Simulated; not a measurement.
# Be4As2O6Tb4, PBE: a self-consistent calculation at fixed positions

Program: an electronic-structure code (development build), plane waves with its own PAW datasets. The cell is a known structure type with other elements put in, at an estimated volume. It was generated, and needn't be a real material.

## Input

Lengths are in Å, energies in eV and positions fractional. Keys for the starting density, mixing and convergence are left out.

```yaml
crystal:
  lattice:
    - [5.822355, 0.0, 0.0]
    - [0.0, 5.018488, 0.0]
    - [-0.101651, 0.0, 8.440444]
  atoms:
    - { symbol: Be, position: [0.28878, 0.25, 0.44178] }
    - { symbol: Be, position: [0.71122, 0.75, 0.55822] }
    - { symbol: Be, position: [0.52952, 0.25, 0.8391] }
    - { symbol: Be, position: [0.47048, 0.75, 0.1609] }
    - { symbol: As, position: [0.7734, 0.25, 0.3127] }
    - { symbol: As, position: [0.2266, 0.75, 0.6873] }
    - { symbol: O, position: [0.7415, 0.25, 0.121] }
    - { symbol: O, position: [0.2585, 0.75, 0.879] }
    - { symbol: O, position: [0.5955, 0.0144, 0.3519] }
    - { symbol: O, position: [0.4045, 0.5144, 0.6481] }
    - { symbol: O, position: [0.4045, 0.9856, 0.6481] }
    - { symbol: O, position: [0.5955, 0.4856, 0.3519] }
    - { symbol: Tb, position: [0.2403, 0.25, 0.0987] }
    - { symbol: Tb, position: [0.7597, 0.75, 0.9013] }
    - { symbol: Tb, position: [0.8862, 0.25, 0.6587] }
    - { symbol: Tb, position: [0.1138, 0.75, 0.3413] }
kpoints:
  mp_grid: { grid: [3, 4, 2], shift: [0.5, 0.0, 0.5] }
magnetization:
  spin_polarized: false
scf:
  occupations: { method: fermi_dirac, width: 0.0142 }
  lower_state_search: "off"
hamiltonian:
  pseudopotentials: { kind: paw }
  xc: pbe
basis:
  ecutwfc: 420
```

## Result

- Free energy: -53229.7529 eV per cell, -3326.8596 eV per atom (its zero depends on the PAW datasets)
- Energy extrapolated to zero smearing: -53229.7121 eV per cell
- Valence electrons: 150
- k-points at the start of the run: 9
- Spin: not polarised

Electrons near each atom are the smooth valence density's integral over a sphere (radii in Å: Be 1.31, As 1.40, O 0.95, Tb 1.40). The spheres may overlap, only waves up to 11 Å⁻¹ are summed, and the values aren't ionic charges.

| Atom | Electrons |
|---|---|
| Be 1 | 1.50 |
| Be 2 | 1.50 |
| Be 3 | 1.61 |
| Be 4 | 1.61 |
| As 5 | 17.22 |
| As 6 | 17.22 |
| O 7 | 5.79 |
| O 8 | 5.79 |
| O 9 | 5.85 |
| O 10 | 5.85 |
| O 11 | 5.85 |
| O 12 | 5.85 |
| Tb 13 | 16.88 |
| Tb 14 | 16.88 |
| Tb 15 | 17.00 |
| Tb 16 | 17.00 |

Long-wave Fourier components of the smooth valence density, as its integral over the cell times exp(-iG·r), in electrons:

| h k l | d, Å | Re | Im |
|---|---|---|---|
| 0 0 1 | 8.440 | -8.05 | 0.00 |
| 1 0 0 | 5.822 | 7.95 | 0.00 |
| 1 0 -1 | 4.820 | -7.32 | 0.00 |
| 1 0 1 | 4.766 | 0.71 | 0.00 |
| 0 1 1 | 4.314 | -22.3 | 0.00 |
| 0 1 -1 | 4.314 | 22.3 | 0.00 |
| 0 0 2 | 4.220 | -24.0 | 0.00 |
| 1 1 0 | 3.801 | 22.9 | 0.00 |
| 1 -1 0 | 3.801 | -22.9 | 0.00 |
| 1 1 -1 | 3.476 | -42.9 | 0.00 |
| 1 -1 -1 | 3.476 | 42.9 | 0.00 |
| 1 1 1 | 3.456 | -17.6 | 0.00 |
| 1 -1 1 | 3.456 | 17.6 | 0.00 |
| 1 0 -2 | 3.437 | 19.3 | 0.00 |

A later search on this cell and these settings reached a state 3.7 meV per atom lower, so the state above isn't the ground state.
